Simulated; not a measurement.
# Sr2Bi2O6, PBE with spin-orbit coupling: a self-consistent calculation at fixed positions

Program: an electronic-structure code (development build), plane waves with its own PAW datasets. The cell is a known structure type with other elements put in, at an estimated volume. It was generated, and needn't be a real material.

## Input

Lengths are in Å, energies in eV and positions fractional. Keys for the starting density, mixing and convergence are left out.

```yaml
crystal:
  lattice:
    - [3.022138, 1.744831, 4.903447]
    - [-3.022138, 1.744831, 4.903447]
    - [0.0, -3.489663, 4.903447]
  atoms:
    - { symbol: Sr, position: [0.2503, 0.2503, 0.2503] }
    - { symbol: Sr, position: [0.7497, 0.7497, 0.7497] }
    - { symbol: Bi, position: [0.0, 0.0, 0.0] }
    - { symbol: Bi, position: [0.5, 0.5, 0.5] }
    - { symbol: O, position: [0.7936, 0.7001, 0.2629] }
    - { symbol: O, position: [0.2629, 0.7936, 0.7001] }
    - { symbol: O, position: [0.7001, 0.2629, 0.7936] }
    - { symbol: O, position: [0.2064, 0.2999, 0.7371] }
    - { symbol: O, position: [0.7371, 0.2064, 0.2999] }
    - { symbol: O, position: [0.2999, 0.7371, 0.2064] }
kpoints:
  mp_grid: { grid: [4, 4, 4], shift: [0.5, 0.5, 0.5] }
magnetization:
  noncollinear: true
  spin_orbit: true
scf:
  occupations: { method: cold, width: 0.1515 }
hamiltonian:
  pseudopotentials: { kind: paw_fr }
  xc: pbe
basis:
  ecutwfc: 420
```

## Result

- Free energy: -35372.4137 eV per cell, -3537.2414 eV per atom (its zero depends on the PAW datasets)
- Energy extrapolated to zero smearing: -35372.4126 eV per cell
- Valence electrons: 86
- k-points at the start of the run: 12
- Spin: spinor wavefunctions, with every site's spin moment under 0.01 μB

Electrons near each atom are the smooth valence density's integral over a sphere (radii in Å: Sr 1.40, Bi 1.40, O 0.95). The spheres may overlap, only waves up to 11 Å⁻¹ are summed, and the values aren't ionic charges.

| Atom | Electrons |
|---|---|
| Sr 1 | 7.95 |
| Sr 2 | 7.95 |
| Bi 3 | 13.04 |
| Bi 4 | 13.18 |
| O 5 | 5.66 |
| O 6 | 5.66 |
| O 7 | 5.66 |
| O 8 | 5.66 |
| O 9 | 5.66 |
| O 10 | 5.66 |

Long-wave Fourier components of the smooth valence density, as the integral over the cell of the density times exp(-iG·r), in electrons:

| h k l | d, Å | Re | Im |
|---|---|---|---|
| 0 1 0 | 4.932 | -1.33 | 0.00 |
| 1 0 0 | 4.932 | -1.33 | 0.00 |
| 0 0 1 | 4.932 | -1.33 | 0.00 |
| 1 1 1 | 4.903 | 1.51 | 0.00 |
| 1 1 0 | 4.265 | 17.7 | 0.00 |
| 0 1 1 | 4.265 | 17.7 | 0.00 |
| 1 0 1 | 4.265 | 17.7 | 0.00 |
| 1 -1 0 | 3.022 | 15.3 | 0.00 |
| 0 1 -1 | 3.022 | 15.3 | 0.00 |
| 1 0 -1 | 3.022 | 15.3 | 0.00 |
| 1 2 1 | 3.009 | 16.6 | 0.00 |
| 1 1 2 | 3.009 | 16.6 | 0.00 |
| 2 1 1 | 3.009 | 16.6 | 0.00 |
| 1 1 -1 | 2.577 | -0.08 | 0.00 |

This state isn't known to be the ground state.
